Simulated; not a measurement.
# Sc4Ge8Li4, r2SCAN: a self-consistent calculation at fixed positions

Program: an electronic-structure code (development build), plane waves with its own PAW datasets. The cell is a known structure type with other elements put in, at an estimated volume. It was generated, and needn't be a real material.

## Input

Lengths are in Å, energies in eV and positions fractional. Keys for the starting density, mixing and convergence are left out.

```yaml
crystal:
  lattice:
    - [7.713762, 0.0, 0.0]
    - [0.0, 3.772252, 0.0]
    - [0.0, 0.0, 10.225423]
  atoms:
    - { symbol: Sc, position: [0.13469, 0.25, 0.36364] }
    - { symbol: Sc, position: [0.36531, 0.75, 0.86364] }
    - { symbol: Sc, position: [0.63469, 0.25, 0.13636] }
    - { symbol: Sc, position: [0.86531, 0.75, 0.63636] }
    - { symbol: Ge, position: [0.15428, 0.25, 0.68111] }
    - { symbol: Ge, position: [0.34572, 0.75, 0.18111] }
    - { symbol: Ge, position: [0.65428, 0.25, 0.81889] }
    - { symbol: Ge, position: [0.84572, 0.75, 0.31889] }
    - { symbol: Ge, position: [0.23285, 0.25, 0.06243] }
    - { symbol: Ge, position: [0.26715, 0.75, 0.56243] }
    - { symbol: Ge, position: [0.73285, 0.25, 0.43757] }
    - { symbol: Ge, position: [0.76715, 0.75, 0.93757] }
    - { symbol: Li, position: [0.489, 0.25, 0.6113] }
    - { symbol: Li, position: [0.011, 0.75, 0.1113] }
    - { symbol: Li, position: [0.989, 0.25, 0.8887] }
    - { symbol: Li, position: [0.511, 0.75, 0.3887] }
kpoints:
  mp_grid: { grid: [3, 5, 2], shift: [0.5, 0.0, 0.0] }
magnetization:
  spin_polarized: false
scf:
  occupations: { method: cold, width: 0.0278 }
  lower_state_search: "off"
hamiltonian:
  pseudopotentials: { kind: paw }
  xc: r2scan
basis:
  ecutwfc: 500
```

## Result

- Free energy: -43814.2838 eV per cell, -2738.3927 eV per atom (its zero depends on the PAW datasets)
- Energy extrapolated to zero smearing: -43814.2835 eV per cell
- Valence electrons: 168
- k-points at the start of the run: 12
- Spin: not polarised

Electrons near each atom are the smooth valence density's integral over a sphere (radii in Å: Sc 1.40, Ge 1.40, Li 1.40). The spheres may overlap, only waves up to 11 Å⁻¹ are summed, and the values aren't ionic charges.

| Atom | Electrons |
|---|---|
| Sc 1 | 9.36 |
| Sc 2 | 9.36 |
| Sc 3 | 9.36 |
| Sc 4 | 9.36 |
| Ge 5 | 13.15 |
| Ge 6 | 13.15 |
| Ge 7 | 13.15 |
| Ge 8 | 13.15 |
| Ge 9 | 13.19 |
| Ge 10 | 13.19 |
| Ge 11 | 13.19 |
| Ge 12 | 13.19 |
| Li 13 | 2.96 |
| Li 14 | 2.96 |
| Li 15 | 2.96 |
| Li 16 | 2.96 |

Long-wave Fourier components of the smooth valence density, as its integral over the cell times exp(-iG·r), in electrons:

| h k l | d, Å | Re | Im |
|---|---|---|---|
| 1 0 1 | 6.158 | -15.3 | 0.00 |
| 1 0 -1 | 6.158 | -15.3 | 0.00 |
| 0 0 2 | 5.113 | -0.44 | 0.00 |
| 1 0 2 | 4.262 | -37.7 | 0.00 |
| 1 0 -2 | 4.262 | 37.7 | 0.00 |
| 2 0 0 | 3.857 | -53.7 | 0.00 |
| 2 0 1 | 3.609 | 10.1 | 0.00 |
| 2 0 -1 | 3.609 | -10.1 | 0.00 |
| 0 1 1 | 3.539 | 6.46 | 0.00 |
| 0 1 -1 | 3.539 | -6.46 | 0.00 |
| 1 1 1 | 3.217 | -10.1 | 0.00 |
| 1 1 -1 | 3.217 | -10.1 | 0.00 |
| 1 -1 1 | 3.217 | 10.1 | 0.00 |
| 1 -1 -1 | 3.217 | 10.1 | 0.00 |

This state isn't known to be the ground state.
